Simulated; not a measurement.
# CoO2H2, PBE +U: a self-consistent calculation at fixed positions

Program: an electronic-structure code (development build), plane waves with its own PAW datasets. The cell is a slab in vacuum. It was generated, and needn't be a real material.

## Input

Lengths are in Å, energies in eV and positions fractional. Keys for the starting density, mixing and convergence are left out.

```yaml
crystal:
  lattice:
    - [3.22418, 0.0, 0.0]
    - [-0.017094, 4.712889, 0.0]
    - [0.0, 0.0, 13.841539]
  atoms:
    - { symbol: Co, position: [0.748979, 0.003276, 0.101282] }
    - { symbol: O, position: [0.254376, 0.225163, 0.170897] }
    - { symbol: O, position: [0.259943, 0.774863, 0.034465] }
    - { symbol: H, position: [0.242856, 0.426145, 0.168809] }
    - { symbol: H, position: [0.254906, 0.568033, 0.033804] }
  symmetry: { detect: false, time_reversal: true }
kpoints:
  mp_grid: { grid: [6, 4, 1], shift: [0.0, 0.0, 0.0] }
magnetization:
  spin_polarized: true
scf:
  occupations: { method: fermi_dirac }
  lower_state_search: "off"
hamiltonian:
  pseudopotentials: { kind: paw }
  xc: pbe
  hubbard:
    projectors: all-electron-ortho-atomic
    sites: [{ species: Co, l: d, u: 3.9, j: 0.95 }]
basis:
  ecutwfc: 420
```

## Result

- Free energy: -6290.4792 eV per cell, -1258.0958 eV per atom (its zero depends on the PAW datasets)
- Energy extrapolated to zero smearing: -6290.4792 eV per cell
- Valence electrons: 31
- k-points at the start of the run: 14
- Spin: collinear
- Total spin moment of the cell: about 3.0 μB

Electrons near each atom are the smooth valence density's integral over a sphere (radii in Å: Co 1.39, O 0.95, H 0.66). The spheres may overlap, only waves up to 11 Å⁻¹ are summed, and the values aren't ionic charges. The spin moments are the program's own, from other spheres that don't overlap.

| Atom | Electrons | Spin moment, μB |
|---|---|---|
| Co 1 | 15.92 | 2.59 |
| O 2 | 5.80 | 0.04 |
| O 3 | 5.77 | 0.04 |
| H 4 | 1.10 | 0.00 |
| H 5 | 1.03 | 0.00 |

Eigenvalues of the Hubbard occupation matrices (spin up; spin down):

- Co 1 3d: 0.98 1.00 1.00 1.00 1.00; 0.03 0.04 0.18 0.98 1.00

Long-wave Fourier components of the smooth valence density, as the integral over the cell of the density times exp(-iG·r), in electrons:

| h k l | d, Å | Re | Im |
|---|---|---|---|
| 0 0 1 | 13.841 | 23.4 | -17.4 |
| 0 0 2 | 6.921 | 7.00 | -23.3 |
| 0 1 0 | 4.713 | 15.0 | -0.32 |
| 0 0 3 | 4.614 | -6.02 | -16.9 |
| 0 1 1 | 4.461 | 7.82 | -6.14 |
| 0 1 -1 | 4.461 | 15.9 | 11.4 |
| 0 1 2 | 3.895 | 1.51 | -5.52 |
| 0 1 -2 | 3.895 | 6.69 | 21.3 |
| 0 0 4 | 3.460 | -9.68 | -6.62 |
| 0 1 3 | 3.297 | -1.15 | -3.12 |
| 0 1 -3 | 3.297 | -7.50 | 21.4 |
| 1 0 0 | 3.224 | -0.50 | 2.26 |
| 1 0 1 | 3.140 | 1.44 | 2.85 |
| 1 0 -1 | 3.140 | -2.27 | 2.44 |

This state isn't known to be the ground state.
